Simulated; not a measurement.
# CrO6EuBa2, PBE: a self-consistent calculation at fixed positions

Program: an electronic-structure code (development build), plane waves with its own PAW datasets. The cell is a known structure type with other elements put in, then strained and with its atoms displaced. It was generated, and needn't be a real material.

## Input

Lengths are in Å, energies in eV and positions fractional. Keys for the starting density, mixing and convergence are left out.

```yaml
crystal:
  lattice:
    - [-0.018513, 4.177449, 4.19237]
    - [4.22688, -0.06619, 4.240047]
    - [4.164619, 4.162865, -0.003929]
  atoms:
    - { symbol: Cr, position: [0.999416, 0.00219, 0.008062] }
    - { symbol: O, position: [0.76499, 0.216647, 0.243398] }
    - { symbol: O, position: [0.234841, 0.779513, 0.226023] }
    - { symbol: O, position: [0.229219, 0.764543, 0.777988] }
    - { symbol: O, position: [0.78552, 0.220737, 0.758251] }
    - { symbol: O, position: [0.233481, 0.246725, 0.765044] }
    - { symbol: O, position: [0.758284, 0.774629, 0.230361] }
    - { symbol: Eu, position: [0.493547, 0.510538, 0.491443] }
    - { symbol: Ba, position: [0.233342, 0.251303, 0.259708] }
    - { symbol: Ba, position: [0.739691, 0.750459, 0.755159] }
kpoints:
  mp_grid: { grid: [4, 4, 4], shift: [0.0, 0.5, 0.0] }
magnetization:
  spin_polarized: false
scf:
  occupations: { method: fermi_dirac }
  lower_state_search: "off"
hamiltonian:
  pseudopotentials: { kind: paw }
  xc: pbe
basis:
  ecutwfc: 420
```

## Result

- Free energy: -27452.3375 eV per cell, -2745.2338 eV per atom (its zero depends on the PAW datasets)
- Energy extrapolated to zero smearing: -27451.9042 eV per cell
- Valence electrons: 87
- k-points at the start of the run: 32
- Spin: not polarised

Electrons near each atom are the smooth valence density's integral over a sphere (radii in Å: Cr 1.40, O 0.95, Eu 1.40, Ba 1.40). The spheres may overlap, only waves up to 11 Å⁻¹ are summed, and the values aren't ionic charges.

| Atom | Electrons |
|---|---|
| Cr 1 | 14.29 |
| O 2 | 5.64 |
| O 3 | 5.65 |
| O 4 | 5.62 |
| O 5 | 5.61 |
| O 6 | 5.62 |
| O 7 | 5.62 |
| Eu 8 | 15.01 |
| Ba 9 | 7.36 |
| Ba 10 | 7.35 |

Long-wave Fourier components of the smooth valence density, as its integral over the cell times exp(-iG·r), in electrons:

| h k l | d, Å | Re | Im |
|---|---|---|---|
| 0 1 0 | 4.928 | 3.01 | 0.74 |
| 1 0 0 | 4.854 | 2.48 | -0.54 |
| 0 0 1 | 4.831 | 1.72 | -1.24 |
| 1 1 1 | 4.825 | 1.40 | -1.04 |
| 1 1 0 | 4.218 | 22.8 | -0.74 |
| 0 1 1 | 4.204 | 23.0 | -0.24 |
| 1 0 1 | 4.202 | 23.0 | 0.28 |
| 1 -1 0 | 3.001 | 17.3 | 3.55 |
| 0 1 -1 | 2.995 | 16.9 | 1.77 |
| 1 2 1 | 2.993 | 17.0 | -0.77 |
| 1 0 -1 | 2.962 | 16.5 | -0.62 |
| 2 1 1 | 2.959 | 16.5 | 1.87 |
| 1 1 2 | 2.944 | 16.5 | -0.24 |
| 1 2 0 | 2.562 | 1.15 | 0.87 |

This state isn't known to be the ground state.
